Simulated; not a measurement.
# Ba2Au2Sb2, a composed functional: a self-consistent calculation at fixed positions

Program: an electronic-structure code (development build), plane waves with its own PAW datasets. The cell matches entry 2200818 of the Crystallography Open Database, at 1.026 times its volume per atom.

## Input

Lengths are in Å, energies in eV and positions fractional. Keys for the starting density, mixing and convergence are left out.

```yaml
crystal:
  lattice:
    - [2.393206, 4.145152, 0.0]
    - [-2.393206, 4.145152, 0.0]
    - [0.0, 0.0, 9.386557]
  atoms:
    - { symbol: Ba, position: [0.0, 0.0, 0.0] }
    - { symbol: Ba, position: [0.0, 0.0, 0.5] }
    - { symbol: Au, position: [0.3333, 0.3334, 0.25] }
    - { symbol: Au, position: [0.6666, 0.6667, 0.75] }
    - { symbol: Sb, position: [0.3333, 0.3334, 0.75] }
    - { symbol: Sb, position: [0.6666, 0.6667, 0.25] }
kpoints:
  mp_grid: { grid: [4, 4, 2], shift: [0.0, 0.0, 0.0] }
magnetization:
  spin_polarized: false
scf:
  occupations: { method: methfessel_paxton, width: 0.103 }
  lower_state_search: "off"
hamiltonian:
  pseudopotentials: { kind: paw }
  xc: { exchange: r2scan, correlation: pbesol }
basis:
  ecutwfc: 500
```

## Result

- Free energy: -51327.2120 eV per cell, -8554.5353 eV per atom (its zero depends on the PAW datasets)
- Energy extrapolated to zero smearing: -51327.2120 eV per cell
- Valence electrons: 88
- k-points at the start of the run: 14
- Spin: not polarised

Electrons near each atom are the smooth valence density's integral over a sphere (radii in Å: Ba 1.40, Au 1.40, Sb 1.40). The spheres may overlap, only waves up to 11 Å⁻¹ are summed, and the values aren't ionic charges.

| Atom | Electrons |
|---|---|
| Ba 1 | 7.35 |
| Ba 2 | 7.35 |
| Au 3 | 17.89 |
| Au 4 | 17.89 |
| Sb 5 | 13.23 |
| Sb 6 | 13.23 |

Long-wave Fourier components of the smooth valence density, as its integral over the cell times exp(-iG·r), in electrons:

| h k l | d, Å | Re | Im |
|---|---|---|---|
| 0 0 2 | 4.693 | -42.5 | 0.00 |
| 0 1 0 | 4.145 | -15.1 | 0.01 |
| 1 0 0 | 4.145 | -15.1 | -0.01 |
| 1 1 0 | 4.145 | -15.1 | 0.00 |
| 0 1 1 | 3.792 | -5.78 | 0.00 |
| 0 1 -1 | 3.792 | 5.78 | 0.00 |
| 1 0 1 | 3.792 | -5.78 | 0.00 |
| 1 0 -1 | 3.792 | 5.78 | 0.00 |
| 1 1 1 | 3.792 | 5.78 | 0.00 |
| 1 1 -1 | 3.792 | -5.78 | 0.00 |
| 0 1 2 | 3.107 | 28.5 | -0.01 |
| 0 1 -2 | 3.107 | 28.5 | -0.01 |
| 1 0 2 | 3.107 | 28.5 | 0.01 |
| 1 0 -2 | 3.107 | 28.5 | 0.01 |

This state isn't known to be the ground state.
